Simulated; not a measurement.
# Cl2Bi2Ca2, a composed functional: a self-consistent calculation at fixed positions

Program: an electronic-structure code (development build), plane waves with its own PAW datasets. The cell is a known structure type with other elements put in, then strained and with its atoms displaced. It was generated, and needn't be a real material.

## Input

Lengths are in Å, energies in eV and positions fractional. Keys for the starting density, mixing and convergence are left out.

```yaml
crystal:
  lattice:
    - [4.50622, -0.040016, 0.008196]
    - [-0.040016, 4.439595, 0.005929]
    - [0.014577, 0.010545, 8.052643]
  atoms:
    - { symbol: Cl, position: [0.226864, 0.251777, 0.658584] }
    - { symbol: Cl, position: [0.732709, 0.737464, 0.347264] }
    - { symbol: Bi, position: [0.738305, 0.254032, 0.008961] }
    - { symbol: Bi, position: [0.235539, 0.73891, 0.010204] }
    - { symbol: Ca, position: [0.243416, 0.271936, 0.201775] }
    - { symbol: Ca, position: [0.758789, 0.772935, 0.799169] }
kpoints:
  mp_grid: { grid: [3, 3, 1], shift: [0, 0, 0] }
magnetization:
  spin_polarized: false
scf:
  occupations: { method: fermi_dirac, width: 0.0133 }
hamiltonian:
  pseudopotentials: { kind: paw }
  xc: { exchange: pbe, correlation: pbe, exx: { coeff: 0.07 } }
basis:
  ecutwfc: 420
```

## Result

The hybrid ran on the mesh above. Its free energy and density were then corrected to a 4×4×3 mesh, by adding the change that a PBE run showed between the two meshes.

- Free energy: -30588.8744 eV per cell, -5098.1457 eV per atom (its zero depends on the PAW datasets)
- Valence electrons: 64
- k-points at the start of the run: 5
- Spin: not polarised

Electrons near each atom are the smooth valence density's integral over a sphere (radii in Å: Cl 1.28, Bi 1.40, Ca 1.40). The spheres may overlap, only waves up to 11 Å⁻¹ are summed, and the values aren't ionic charges.

| Atom | Electrons |
|---|---|
| Cl 1 | 6.17 |
| Cl 2 | 6.17 |
| Bi 3 | 13.19 |
| Bi 4 | 13.20 |
| Ca 5 | 8.78 |
| Ca 6 | 8.65 |

Long-wave Fourier components of the smooth valence density, as its integral over the cell times exp(-iG·r), in electrons:

| h k l | d, Å | Re | Im |
|---|---|---|---|
| 0 0 1 | 8.053 | 25.2 | -1.53 |
| 1 0 0 | 4.506 | 1.10 | 0.02 |
| 0 1 0 | 4.439 | -1.47 | -0.08 |
| 0 0 2 | 4.026 | 5.50 | -2.27 |
| 1 0 1 | 3.938 | -4.75 | 1.00 |
| 1 0 -1 | 3.926 | 5.34 | -1.21 |
| 0 1 1 | 3.892 | -5.38 | 2.02 |
| 0 1 -1 | 3.883 | 4.00 | -2.29 |
| 1 -1 0 | 3.191 | 2.34 | 1.27 |
| 1 1 0 | 3.134 | -2.28 | 2.26 |
| 1 0 2 | 3.008 | -13.7 | -0.48 |
| 1 0 -2 | 2.997 | 12.9 | 1.12 |
| 0 1 2 | 2.986 | -13.5 | 1.11 |
| 0 1 -2 | 2.978 | 12.2 | -0.55 |

This state isn't known to be the ground state.
